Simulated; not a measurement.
# Sb2TeRu2, r2SCAN: a self-consistent calculation at fixed positions

Program: an electronic-structure code (development build), plane waves with its own PAW datasets. The cell is a known structure type with other elements put in, then strained and with its atoms displaced. It was generated, and needn't be a real material.

## Input

Lengths are in Å, energies in eV and positions fractional. Keys for the starting density, mixing and convergence are left out.

```yaml
crystal:
  lattice:
    - [1.949818, 3.372403, -0.003046]
    - [-1.917065, 3.353493, 0.003994]
    - [-0.027749, -2.240657, 9.273361]
  atoms:
    - { symbol: Sb, position: [0.374678, 0.422587, 0.173539] }
    - { symbol: Sb, position: [0.604462, 0.592135, 0.794862] }
    - { symbol: Te, position: [0.214915, 0.202502, 0.628465] }
    - { symbol: Ru, position: [0.809708, 0.74628, 0.340529] }
    - { symbol: Ru, position: [0.998933, 0.983556, 0.981409] }
kpoints:
  mp_grid: { grid: [5, 5, 2], shift: [0.5, 0.5, 0.0] }
magnetization:
  spin_polarized: false
scf:
  occupations: { method: fermi_dirac }
  lower_state_search: "off"
hamiltonian:
  pseudopotentials: { kind: paw }
  xc: r2scan
basis:
  ecutwfc: 500
```

## Result

- Free energy: -31770.2806 eV per cell, -6354.0561 eV per atom (its zero depends on the PAW datasets)
- Energy extrapolated to zero smearing: -31770.1938 eV per cell
- Valence electrons: 78
- k-points at the start of the run: 26
- Spin: not polarised

Electrons near each atom are the smooth valence density's integral over a sphere (radii in Å: Sb 1.40, Te 1.40, Ru 1.40). The spheres may overlap, only waves up to 11 Å⁻¹ are summed, and the values aren't ionic charges.

| Atom | Electrons |
|---|---|
| Sb 1 | 13.15 |
| Sb 2 | 13.25 |
| Te 3 | 14.21 |
| Ru 4 | 14.84 |
| Ru 5 | 14.98 |

Long-wave Fourier components of the smooth valence density, as its integral over the cell times exp(-iG·r), in electrons:

| h k l | d, Å | Re | Im |
|---|---|---|---|
| 0 0 1 | 9.274 | 6.92 | 0.80 |
| 0 0 2 | 4.637 | -9.95 | -1.07 |
| 1 0 0 | 3.341 | 2.33 | -1.03 |
| 1 1 -1 | 3.338 | 0.67 | 0.71 |
| 0 1 0 | 3.316 | -3.27 | 2.69 |
| 1 0 -1 | 3.274 | -2.11 | 1.85 |
| 1 1 0 | 3.269 | -2.24 | -0.14 |
| 0 1 -1 | 3.244 | -4.34 | -1.84 |
| 0 0 3 | 3.091 | 10.6 | 3.80 |
| 1 1 -2 | 3.027 | 6.25 | 0.43 |
| 1 0 1 | 3.027 | 5.01 | -1.38 |
| 0 1 1 | 3.013 | 8.41 | 4.71 |
| 1 0 -2 | 2.884 | 41.1 | -8.79 |
| 1 1 1 | 2.878 | 41.9 | 7.23 |

This state isn't known to be the ground state.
